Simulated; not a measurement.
# In2, PBE: a self-consistent calculation at fixed positions

Program: an electronic-structure code (development build), plane waves with its own PAW datasets. The system is an isolated atom, molecule or cluster in a periodic box.

## Input

Lengths are in Å, energies in eV and positions fractional. Keys for the starting density, mixing and convergence are left out.

```yaml
crystal:
  lattice:
    - [11.223486, 0.0, 0.0]
    - [0.0, 11.223486, 0.0]
    - [0.0, 0.0, 11.223486]
  atoms:
    - { symbol: In, position: [0.5, 0.5, 0.393009825], spin: 1.0 }
    - { symbol: In, position: [0.5, 0.5, 0.606990175], spin: 1.0 }
kpoints:
  mp_grid: { grid: [1, 1, 1], shift: [0.0, 0.0, 0.0] }
magnetization:
  spin_polarized: true
scf:
  occupations: { method: fermi_dirac }
hamiltonian:
  pseudopotentials: { kind: paw }
  xc: pbe
basis:
  ecutwfc: 420
```

## Result

- Free energy: -11191.7742 eV per cell, -5595.8871 eV per atom (its zero depends on the PAW datasets)
- Energy extrapolated to zero smearing: -11191.7395 eV per cell
- Valence electrons: 26
- k-points at the start of the run: 1
- Spin: collinear
- Total spin moment of the cell: about 2.0 μB

Electrons near each atom are the smooth valence density's integral over a sphere (radii in Å: In 1.40). The spheres may overlap, only waves up to 11 Å⁻¹ are summed, and the values aren't ionic charges. The spin moments are the program's own, from other spheres that don't overlap.

| Atom | Electrons | Spin moment, μB |
|---|---|---|
| In 1 | 11.45 | 0.11 |
| In 2 | 11.45 | 0.11 |

Long-wave Fourier components of the smooth valence density, as its integral over the cell times exp(-iG·r), in electrons:

| h k l | d, Å | Re | Im |
|---|---|---|---|
| 0 0 1 | 11.223 | -19.5 | 0.00 |
| 0 1 0 | 11.223 | -24.7 | 0.00 |
| 1 0 0 | 11.223 | -24.7 | 0.00 |
| 0 1 1 | 7.936 | 18.5 | 0.00 |
| 0 1 -1 | 7.936 | 18.5 | 0.00 |
| 1 0 1 | 7.936 | 18.5 | 0.00 |
| 1 0 -1 | 7.936 | 18.5 | 0.00 |
| 1 1 0 | 7.936 | 23.5 | 0.00 |
| 1 -1 0 | 7.936 | 23.5 | 0.00 |
| 1 1 1 | 6.480 | -17.7 | 0.00 |
| 1 1 -1 | 6.480 | -17.7 | 0.00 |
| 1 -1 1 | 6.480 | -17.7 | 0.00 |
| 1 -1 -1 | 6.480 | -17.7 | 0.00 |
| 0 0 2 | 5.612 | 5.07 | 0.00 |

This state isn't known to be the ground state.
